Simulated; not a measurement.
# Sb3Lu, PBE with spin-orbit coupling: a self-consistent calculation at fixed positions

Program: an electronic-structure code (development build), plane waves with its own PAW datasets. The cell is a known structure type with other elements put in, then strained and with its atoms displaced. It was generated, and needn't be a real material.

## Input

Lengths are in Å, energies in eV and positions fractional. Keys for the starting density, mixing and convergence are left out.

```yaml
crystal:
  lattice:
    - [4.404537, -0.025576, -0.012118]
    - [-0.025576, 4.463603, 0.02727]
    - [-0.012118, 0.02727, 4.426218]
  atoms:
    - { symbol: Sb, position: [0.056719, 0.533289, 0.452129] }
    - { symbol: Sb, position: [0.409027, 0.005575, 0.497742] }
    - { symbol: Sb, position: [0.457554, 0.438002, 0.998007] }
    - { symbol: Lu, position: [0.013932, 0.979066, 0.982492] }
kpoints:
  mp_grid: { grid: [4, 4, 4], shift: [0.0, 0.5, 0.0] }
magnetization:
  noncollinear: true
  spin_orbit: true
scf:
  occupations: { method: methfessel_paxton, width: 0.0929 }
hamiltonian:
  pseudopotentials: { kind: paw_fr }
  xc: pbe
basis:
  ecutwfc: 420
```

## Result

- Free energy: -34208.1640 eV per cell, -8552.0410 eV per atom (its zero depends on the PAW datasets)
- Energy extrapolated to zero smearing: -34208.1637 eV per cell
- Valence electrons: 70
- k-points at the start of the run: 32
- Spin: spinor wavefunctions, with every site's spin moment under 0.01 μB

Electrons near each atom are the smooth valence density's integral over a sphere (radii in Å: Sb 1.40, Lu 1.40). The spheres may overlap, only waves up to 11 Å⁻¹ are summed, and the values aren't ionic charges.

| Atom | Electrons |
|---|---|
| Sb 1 | 13.43 |
| Sb 2 | 13.45 |
| Sb 3 | 13.36 |
| Lu 4 | 23.15 |

Long-wave Fourier components of the smooth valence density, as its integral over the cell times exp(-iG·r), in electrons:

| h k l | d, Å | Re | Im |
|---|---|---|---|
| 0 1 0 | 4.463 | 10.0 | 0.34 |
| 0 0 1 | 4.426 | 9.51 | -1.15 |
| 1 0 0 | 4.404 | 10.5 | -15.0 |
| 0 1 1 | 3.162 | 8.57 | 1.62 |
| 1 -1 0 | 3.153 | 9.68 | -8.99 |
| 1 0 -1 | 3.130 | 8.83 | 4.64 |
| 0 1 -1 | 3.124 | 7.80 | -7.04 |
| 1 1 0 | 3.117 | 9.12 | 6.49 |
| 1 0 1 | 3.114 | 7.22 | 3.33 |
| 1 -1 -1 | 2.583 | 35.9 | -5.16 |
| 1 1 1 | 2.554 | 35.2 | 9.10 |
| 1 -1 1 | 2.553 | 36.8 | 3.06 |
| 1 1 -1 | 2.543 | 33.0 | 1.54 |
| 0 2 0 | 2.232 | 30.9 | 5.08 |

This state isn't known to be the ground state.
